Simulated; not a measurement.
# Mg4Sn4Ge4, a composed functional: a self-consistent calculation at fixed positions

Program: an electronic-structure code (development build), plane waves with its own PAW datasets. The cell is a known structure type with other elements put in, at an estimated volume. It was generated, and needn't be a real material.

## Input

Lengths are in Å, energies in eV and positions fractional. Keys for the starting density, mixing and convergence are left out.

```yaml
crystal:
  lattice:
    - [7.518708, 0.0, 0.0]
    - [0.0, 4.522255, 0.0]
    - [0.0, 0.0, 8.042628]
  atoms:
    - { symbol: Mg, position: [0.644, 0.25, 0.066] }
    - { symbol: Mg, position: [0.856, 0.75, 0.566] }
    - { symbol: Mg, position: [0.144, 0.25, 0.434] }
    - { symbol: Mg, position: [0.356, 0.75, 0.934] }
    - { symbol: Sn, position: [0.278, 0.25, 0.108] }
    - { symbol: Sn, position: [0.222, 0.75, 0.608] }
    - { symbol: Sn, position: [0.778, 0.25, 0.392] }
    - { symbol: Sn, position: [0.722, 0.75, 0.892] }
    - { symbol: Ge, position: [0.511, 0.25, 0.688] }
    - { symbol: Ge, position: [0.989, 0.75, 0.188] }
    - { symbol: Ge, position: [0.011, 0.25, 0.812] }
    - { symbol: Ge, position: [0.489, 0.75, 0.312] }
kpoints:
  mp_grid: { grid: [3, 4, 3], shift: [0.5, 0.0, 0.5] }
magnetization:
  spin_polarized: false
scf:
  occupations: { method: fermi_dirac, width: 0.0161 }
  lower_state_search: "off"
hamiltonian:
  pseudopotentials: { kind: paw }
  xc: { exchange: r2scan, correlation: pbesol }
basis:
  ecutwfc: 500
```

## Result

- Free energy: -49133.3133 eV per cell, -4094.4428 eV per atom (its zero depends on the PAW datasets)
- Energy extrapolated to zero smearing: -49133.3126 eV per cell
- Valence electrons: 152
- k-points at the start of the run: 12
- Spin: not polarised

Electrons near each atom are the smooth valence density's integral over a sphere (radii in Å: Mg 1.40, Sn 1.40, Ge 1.40). The spheres may overlap, only waves up to 11 Å⁻¹ are summed, and the values aren't ionic charges.

| Atom | Electrons |
|---|---|
| Mg 1 | 9.01 |
| Mg 2 | 9.01 |
| Mg 3 | 9.01 |
| Mg 4 | 9.01 |
| Sn 5 | 12.41 |
| Sn 6 | 12.41 |
| Sn 7 | 12.41 |
| Sn 8 | 12.41 |
| Ge 9 | 12.55 |
| Ge 10 | 12.55 |
| Ge 11 | 12.55 |
| Ge 12 | 12.55 |

Long-wave Fourier components of the smooth valence density, as its integral over the cell times exp(-iG·r), in electrons:

| h k l | d, Å | Re | Im |
|---|---|---|---|
| 1 0 1 | 5.492 | -7.51 | 0.00 |
| 1 0 -1 | 5.492 | -7.51 | 0.00 |
| 0 0 2 | 4.021 | -1.53 | 0.00 |
| 0 1 1 | 3.942 | 2.92 | 0.00 |
| 0 1 -1 | 3.942 | -2.92 | 0.00 |
| 2 0 0 | 3.759 | -1.04 | 0.00 |
| 1 0 2 | 3.546 | -16.3 | 0.00 |
| 1 0 -2 | 3.546 | 16.3 | 0.00 |
| 1 1 1 | 3.491 | -7.78 | 0.00 |
| 1 1 -1 | 3.491 | -7.78 | 0.00 |
| 1 -1 1 | 3.491 | 7.78 | 0.00 |
| 1 -1 -1 | 3.491 | 7.78 | 0.00 |
| 2 0 1 | 3.406 | 1.39 | 0.00 |
| 2 0 -1 | 3.406 | -1.39 | 0.00 |

This state isn't known to be the ground state.
